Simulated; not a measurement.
# NaRhRb2I6, a composed functional: a self-consistent calculation at fixed positions

Program: an electronic-structure code (development build), plane waves with its own PAW datasets. The cell is a known structure type with other elements put in, then strained and with its atoms displaced. It was generated, and needn't be a real material.

## Input

Lengths are in Å, energies in eV and positions fractional. Keys for the starting density, mixing and convergence are left out.

```yaml
crystal:
  lattice:
    - [0.066725, 5.697808, 5.682861]
    - [5.544411, 0.207066, 5.54252]
    - [5.492446, 5.505503, 0.259031]
  atoms:
    - { symbol: Na, position: [0.506589, 0.455276, 0.494794] }
    - { symbol: Rh, position: [0.99443, 0.981352, 0.995092] }
    - { symbol: Rb, position: [0.283084, 0.220647, 0.2675] }
    - { symbol: Rb, position: [0.752664, 0.746326, 0.753189] }
    - { symbol: I, position: [0.761437, 0.219148, 0.262413] }
    - { symbol: I, position: [0.289541, 0.737403, 0.204666] }
    - { symbol: I, position: [0.212906, 0.786845, 0.767953] }
    - { symbol: I, position: [0.738386, 0.249225, 0.777264] }
    - { symbol: I, position: [0.205845, 0.237393, 0.744682] }
    - { symbol: I, position: [0.795243, 0.778986, 0.200731] }
kpoints:
  mp_grid: { grid: [2, 2, 2], shift: [0, 0, 0] }
magnetization:
  spin_polarized: false
scf:
  occupations: { method: fermi_dirac }
hamiltonian:
  pseudopotentials: { kind: paw }
  xc:
    exchange: pbe
    correlation: pbe
    exx: { coeff: 0.197, omega: 0.205 }
basis:
  ecutwfc: 420
```

## Result

The hybrid ran on the mesh above. Its free energy and density were then corrected to a 3×3×3 mesh, by adding the change that a PBE run showed between the two meshes.

- Free energy: -59535.2302 eV per cell, -5953.5230 eV per atom (its zero depends on the PAW datasets)
- Valence electrons: 146
- k-points at the start of the run: 8
- Spin: not polarised

Electrons near each atom are the smooth valence density's integral over a sphere (radii in Å: Na 1.40, Rh 1.40, Rb 1.40, I 1.40). The spheres may overlap, only waves up to 11 Å⁻¹ are summed, and the values aren't ionic charges.

| Atom | Electrons |
|---|---|
| Na 1 | 8.46 |
| Rh 2 | 16.92 |
| Rb 3 | 7.46 |
| Rb 4 | 7.46 |
| I 5 | 15.22 |
| I 6 | 15.16 |
| I 7 | 15.35 |
| I 8 | 15.18 |
| I 9 | 15.25 |
| I 10 | 15.49 |

Long-wave Fourier components of the smooth valence density, as its integral over the cell times exp(-iG·r), in electrons:

| h k l | d, Å | Re | Im |
|---|---|---|---|
| 1 1 1 | 6.541 | 21.5 | 1.28 |
| 1 0 0 | 6.436 | 13.7 | 1.77 |
| 0 1 0 | 6.221 | 17.3 | -0.79 |
| 0 0 1 | 6.142 | 17.5 | 1.20 |
| 1 0 1 | 5.487 | 36.9 | 8.50 |
| 0 1 1 | 5.484 | 36.4 | 13.4 |
| 1 1 0 | 5.471 | 39.0 | 6.12 |
| 2 1 1 | 4.023 | 9.29 | 3.14 |
| 1 2 1 | 3.916 | 7.23 | 9.03 |
| 1 1 2 | 3.882 | 5.85 | 11.9 |
| 1 -1 0 | 3.876 | 7.40 | -3.68 |
| 1 0 -1 | 3.832 | 7.06 | -4.57 |
| 0 1 -1 | 3.741 | 6.84 | 11.9 |
| 2 2 1 | 3.389 | -7.20 | -0.39 |

This state isn't known to be the ground state.
